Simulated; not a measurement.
# CsFe4Sb2Li2As2, r2SCAN: a self-consistent calculation at fixed positions

Program: an electronic-structure code (development build), plane waves with its own PAW datasets. The cell is a stack of two films. It was generated, and needn't be a real material.

## Input

Lengths are in Å, energies in eV and positions fractional. Keys for the starting density, mixing and convergence are left out.

```yaml
crystal:
  lattice:
    - [4.021125, 0.011757, -0.024486]
    - [-0.011757, -4.083135, 0.031449]
    - [-0.087725, -0.112669, 14.210013]
  atoms:
    - { symbol: Cs, position: [0.346789, 0.617959, 0.506095] }
    - { symbol: Fe, position: [0.340153, 0.091998, 0.212381], spin: 4.0 }
    - { symbol: Fe, position: [0.763213, 0.623956, 0.219393], spin: 4.0 }
    - { symbol: Sb, position: [0.270428, 0.569913, 0.060742] }
    - { symbol: Sb, position: [0.83896, 0.034898, 0.352085] }
    - { symbol: Fe, position: [0.439143, 0.349588, 0.779336], spin: 4.0 }
    - { symbol: Fe, position: [0.985229, 0.891764, 0.79493], spin: 4.0 }
    - { symbol: Li, position: [0.47141, 0.910332, 0.681843] }
    - { symbol: Li, position: [0.990843, 0.345442, 0.895504] }
    - { symbol: As, position: [0.581767, 0.78416, 0.896509] }
    - { symbol: As, position: [0.026961, 0.304064, 0.693511] }
kpoints:
  mp_grid: { grid: [5, 5, 2], shift: [0.0, 0.5, 0.5] }
magnetization:
  spin_polarized: true
scf:
  occupations: { method: fermi_dirac }
hamiltonian:
  pseudopotentials: { kind: paw }
  xc: r2scan
basis:
  ecutwfc: 500
```

## Result

- Free energy: -46764.9098 eV per cell, -4251.3554 eV per atom (its zero depends on the PAW datasets)
- Energy extrapolated to zero smearing: -46764.7985 eV per cell
- Valence electrons: 139
- k-points at the start of the run: 25
- Spin: collinear
- Total spin moment of the cell: about 11.3 μB

Electrons near each atom are the smooth valence density's integral over a sphere (radii in Å: Cs 1.40, Fe 1.40, Sb 1.40, Li 1.40, As 1.40). The spheres may overlap, only waves up to 11 Å⁻¹ are summed, and the values aren't ionic charges. The spin moments are the program's own, from other spheres that don't overlap.

| Atom | Electrons | Spin moment, μB |
|---|---|---|
| Cs 1 | 6.74 | 0.01 |
| Fe 2 | 15.11 | 3.19 |
| Fe 3 | 15.17 | 3.13 |
| Sb 4 | 13.00 | -0.10 |
| Sb 5 | 13.19 | -0.06 |
| Fe 6 | 15.96 | 2.41 |
| Fe 7 | 15.91 | 2.50 |
| Li 8 | 3.10 | 0.00 |
| Li 9 | 3.09 | 0.00 |
| As 10 | 14.25 | -0.02 |
| As 11 | 14.69 | 0.01 |

Long-wave Fourier components of the smooth valence density, as its integral over the cell times exp(-iG·r), in electrons:

| h k l | d, Å | Re | Im |
|---|---|---|---|
| 0 0 1 | 14.208 | 18.0 | 10.1 |
| 0 0 2 | 7.104 | -48.6 | 8.99 |
| 0 0 3 | 4.736 | -15.7 | -6.25 |
| 0 1 0 | 4.083 | 0.70 | 4.77 |
| 1 0 0 | 4.021 | -1.83 | -3.51 |
| 0 1 1 | 3.940 | -0.21 | 8.59 |
| 0 1 -1 | 3.908 | -15.9 | 19.5 |
| 1 0 -1 | 3.881 | -19.5 | -12.9 |
| 1 0 1 | 3.857 | -3.88 | -0.49 |
| 0 1 2 | 3.564 | -22.8 | 36.4 |
| 0 0 4 | 3.552 | 16.6 | 2.60 |
| 1 0 -2 | 3.518 | 12.8 | -6.57 |
| 0 1 -2 | 3.516 | -2.59 | -2.64 |
| 1 0 2 | 3.481 | -29.3 | -9.97 |

This state isn't known to be the ground state.
